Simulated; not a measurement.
# Ca4Si6Ag2, LDA: a self-consistent calculation at fixed positions

Program: an electronic-structure code (development build), plane waves with its own PAW datasets. The cell is strained, with displaced atoms. It was generated, and needn't be a real material.

## Input

Lengths are in Å, energies in eV and positions fractional. Keys for the starting density, mixing and convergence are left out.

```yaml
crystal:
  lattice:
    - [-4.065372, 7.448522, -0.055639]
    - [4.16371, 0.023392, 4.350734]
    - [4.177001, 7.513021, 0.026153]
  atoms:
    - { symbol: Ca, position: [0.266865, 0.48407, 0.761898] }
    - { symbol: Ca, position: [0.731159, 0.496351, 0.26837] }
    - { symbol: Ca, position: [0.287789, 0.515915, 0.215121] }
    - { symbol: Ca, position: [0.729461, 0.483604, 0.777158] }
    - { symbol: Si, position: [0.822585, 0.985516, 0.323125] }
    - { symbol: Si, position: [0.139632, 0.011381, 0.666311] }
    - { symbol: Si, position: [0.672843, 0.014774, 0.166108] }
    - { symbol: Si, position: [0.312733, 0.970527, 0.863255] }
    - { symbol: Si, position: [0.145915, 0.985783, 0.165806] }
    - { symbol: Si, position: [0.863748, 0.044306, 0.812086] }
    - { symbol: Ag, position: [0.660226, 0.015343, 0.676665] }
    - { symbol: Ag, position: [0.345392, 0.998045, 0.323397] }
kpoints:
  mp_grid: { grid: [4, 4, 3], shift: [0.0, 0.0, 0.5] }
magnetization:
  spin_polarized: false
scf:
  occupations: { method: fermi_dirac }
  lower_state_search: "off"
hamiltonian:
  pseudopotentials: { kind: paw }
  xc: lda
basis:
  ecutwfc: 420
```

## Result

- Free energy: -25663.3796 eV per cell, -2138.6150 eV per atom (its zero depends on the PAW datasets)
- Energy extrapolated to zero smearing: -25663.3246 eV per cell
- Valence electrons: 102
- k-points at the start of the run: 26
- Spin: not polarised

Electrons near each atom are the smooth valence density's integral over a sphere (radii in Å: Ca 1.40, Si 1.40, Ag 1.40). The spheres may overlap, only waves up to 11 Å⁻¹ are summed, and the values aren't ionic charges.

| Atom | Electrons |
|---|---|
| Ca 1 | 8.46 |
| Ca 2 | 8.44 |
| Ca 3 | 8.43 |
| Ca 4 | 8.42 |
| Si 5 | 3.43 |
| Si 6 | 3.44 |
| Si 7 | 3.53 |
| Si 8 | 3.45 |
| Si 9 | 3.47 |
| Si 10 | 3.54 |
| Ag 11 | 18.27 |
| Ag 12 | 18.29 |

Long-wave Fourier components of the smooth valence density, as its integral over the cell times exp(-iG·r), in electrons:

| h k l | d, Å | Re | Im |
|---|---|---|---|
| 1 0 1 | 7.480 | -14.3 | -0.50 |
| 0 1 1 | 5.598 | -10.0 | 0.19 |
| 1 -1 0 | 5.566 | -13.1 | -0.15 |
| 0 0 1 | 5.513 | -8.96 | -0.08 |
| 1 0 0 | 5.461 | -18.8 | 0.59 |
| 0 1 0 | 4.309 | 15.0 | -2.38 |
| 1 -1 -1 | 4.120 | 26.0 | 1.62 |
| 1 1 2 | 3.855 | 26.4 | -2.89 |
| 1 0 2 | 3.834 | 23.6 | -2.37 |
| 2 -1 1 | 3.824 | 27.5 | 0.58 |
| 2 0 1 | 3.782 | 24.9 | -0.01 |
| 1 -1 1 | 3.741 | -12.4 | 1.06 |
| 2 0 2 | 3.740 | 5.50 | -3.21 |
| 1 1 1 | 3.727 | -12.7 | 1.30 |

This state isn't known to be the ground state.
